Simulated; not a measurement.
# Te2OsSc6, PBE: a self-consistent calculation at fixed positions

Program: an electronic-structure code (development build), plane waves with its own PAW datasets. The cell is strained, with displaced atoms. It was generated, and needn't be a real material.

## Input

Lengths are in Å, energies in eV and positions fractional. Keys for the starting density, mixing and convergence are left out.

```yaml
crystal:
  lattice:
    - [7.986814, 0.202082, -0.163848]
    - [-3.818398, 6.289791, 0.027883]
    - [-0.083009, -0.031613, 4.024198]
  atoms:
    - { symbol: Te, position: [0.322701, 0.670815, 0.015582] }
    - { symbol: Te, position: [0.668943, 0.337131, 0.017545] }
    - { symbol: Os, position: [0.997594, 0.009684, 0.500466] }
    - { symbol: Sc, position: [0.630944, 0.033182, 0.502592] }
    - { symbol: Sc, position: [0.390664, 0.378945, 0.516505] }
    - { symbol: Sc, position: [0.998763, 0.616312, 0.5021] }
    - { symbol: Sc, position: [0.233232, 0.000755, 0.988921] }
    - { symbol: Sc, position: [0.756887, 0.751096, 0.989648] }
    - { symbol: Sc, position: [0.990676, 0.227792, 0.977373] }
kpoints:
  mp_grid: { grid: [3, 3, 5], shift: [0.5, 0.0, 0.5] }
magnetization:
  spin_polarized: false
scf:
  occupations: { method: fermi_dirac }
  lower_state_search: "off"
hamiltonian:
  pseudopotentials: { kind: paw }
  xc: pbe
basis:
  ecutwfc: 420
```

## Result

- Free energy: -38165.1503 eV per cell, -4240.5723 eV per atom (its zero depends on the PAW datasets)
- Energy extrapolated to zero smearing: -38165.0031 eV per cell
- Valence electrons: 114
- k-points at the start of the run: 23
- Spin: not polarised

Electrons near each atom are the smooth valence density's integral over a sphere (radii in Å: Te 1.40, Os 1.40, Sc 1.40). The spheres may overlap, only waves up to 11 Å⁻¹ are summed, and the values aren't ionic charges.

| Atom | Electrons |
|---|---|
| Te 1 | 14.22 |
| Te 2 | 14.30 |
| Os 3 | 14.92 |
| Sc 4 | 9.50 |
| Sc 5 | 9.46 |
| Sc 6 | 9.48 |
| Sc 7 | 9.65 |
| Sc 8 | 9.63 |
| Sc 9 | 9.78 |

Long-wave Fourier components of the smooth valence density, as its integral over the cell times exp(-iG·r), in electrons:

| h k l | d, Å | Re | Im |
|---|---|---|---|
| 1 0 0 | 6.927 | 7.98 | 1.52 |
| 1 -1 0 | 6.610 | 5.26 | -1.63 |
| 0 1 0 | 6.384 | 6.51 | -2.65 |
| 0 0 1 | 4.021 | 11.3 | 0.84 |
| 2 -1 0 | 3.987 | 16.7 | -0.71 |
| 1 1 0 | 3.839 | 19.8 | 3.92 |
| 1 -2 0 | 3.676 | 15.1 | 5.73 |
| 1 0 -1 | 3.545 | -9.53 | -2.41 |
| 1 -1 -1 | 3.476 | -8.61 | -2.83 |
| 2 0 0 | 3.464 | -0.75 | -0.33 |
| 0 1 -1 | 3.425 | -10.2 | 1.32 |
| 1 0 1 | 3.414 | -8.35 | 0.83 |
| 1 -1 1 | 3.397 | -9.65 | 1.94 |
| 0 1 1 | 3.380 | -8.25 | 3.86 |

This state isn't known to be the ground state.
